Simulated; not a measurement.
# Lu2Br2O2, r2SCAN: a self-consistent calculation at fixed positions

Program: an electronic-structure code (development build), plane waves with its own PAW datasets. The cell matches entry 2214421 of the Crystallography Open Database, at 1.046 times its volume per atom.

## Input

Lengths are in Å, energies in eV and positions fractional. Keys for the starting density, mixing and convergence are left out.

```yaml
crystal:
  lattice:
    - [3.82106869, 0.0, 0.0]
    - [0.0, 3.82106869, 0.0]
    - [0.0, 0.0, 8.4793093]
  atoms:
    - { symbol: Lu, position: [0.75, 0.75, 0.36724] }
    - { symbol: Lu, position: [0.25, 0.25, 0.63276] }
    - { symbol: Br, position: [0.25, 0.25, 0.1718] }
    - { symbol: Br, position: [0.75, 0.75, 0.8282] }
    - { symbol: O, position: [0.75, 0.25, 0.5] }
    - { symbol: O, position: [0.25, 0.75, 0.5] }
kpoints:
  mp_grid: { grid: [5, 5, 2], shift: [0.5, 0.5, 0.5] }
magnetization:
  spin_polarized: false
scf:
  occupations: { method: fermi_dirac, width: 0.0338 }
  lower_state_search: "off"
hamiltonian:
  pseudopotentials: { kind: paw }
  xc: r2scan
basis:
  ecutwfc: 500
```

## Result

- Free energy: -36223.8800 eV per cell, -6037.3133 eV per atom (its zero depends on the PAW datasets)
- Energy extrapolated to zero smearing: -36223.8800 eV per cell
- Valence electrons: 76
- k-points at the start of the run: 6
- Spin: not polarised

Electrons near each atom are the smooth valence density's integral over a sphere (radii in Å: Lu 1.40, Br 1.40, O 0.95). The spheres may overlap, only waves up to 11 Å⁻¹ are summed, and the values aren't ionic charges.

| Atom | Electrons |
|---|---|
| Lu 1 | 22.92 |
| Lu 2 | 22.92 |
| Br 3 | 6.13 |
| Br 4 | 6.13 |
| O 5 | 5.81 |
| O 6 | 5.81 |

Long-wave Fourier components of the smooth valence density, as its integral over the cell times exp(-iG·r), in electrons:

| h k l | d, Å | Re | Im |
|---|---|---|---|
| 0 0 1 | 8.479 | -37.3 | 0.00 |
| 0 0 2 | 4.240 | 1.89 | 0.00 |
| 0 1 1 | 3.484 | 20.9 | 0.00 |
| 0 1 -1 | 3.484 | -20.9 | 0.00 |
| 1 0 1 | 3.484 | 20.9 | 0.00 |
| 1 0 -1 | 3.484 | -20.9 | 0.00 |
| 0 1 2 | 2.838 | -37.5 | 0.00 |
| 0 1 -2 | 2.838 | 37.5 | 0.00 |
| 1 0 2 | 2.838 | -37.5 | 0.00 |
| 1 0 -2 | 2.838 | 37.5 | 0.00 |
| 0 0 3 | 2.826 | 12.9 | 0.00 |
| 1 1 0 | 2.702 | -28.2 | 0.00 |
| 1 -1 0 | 2.702 | 28.2 | 0.00 |
| 1 1 1 | 2.574 | 10.9 | 0.00 |

This state isn't known to be the ground state.
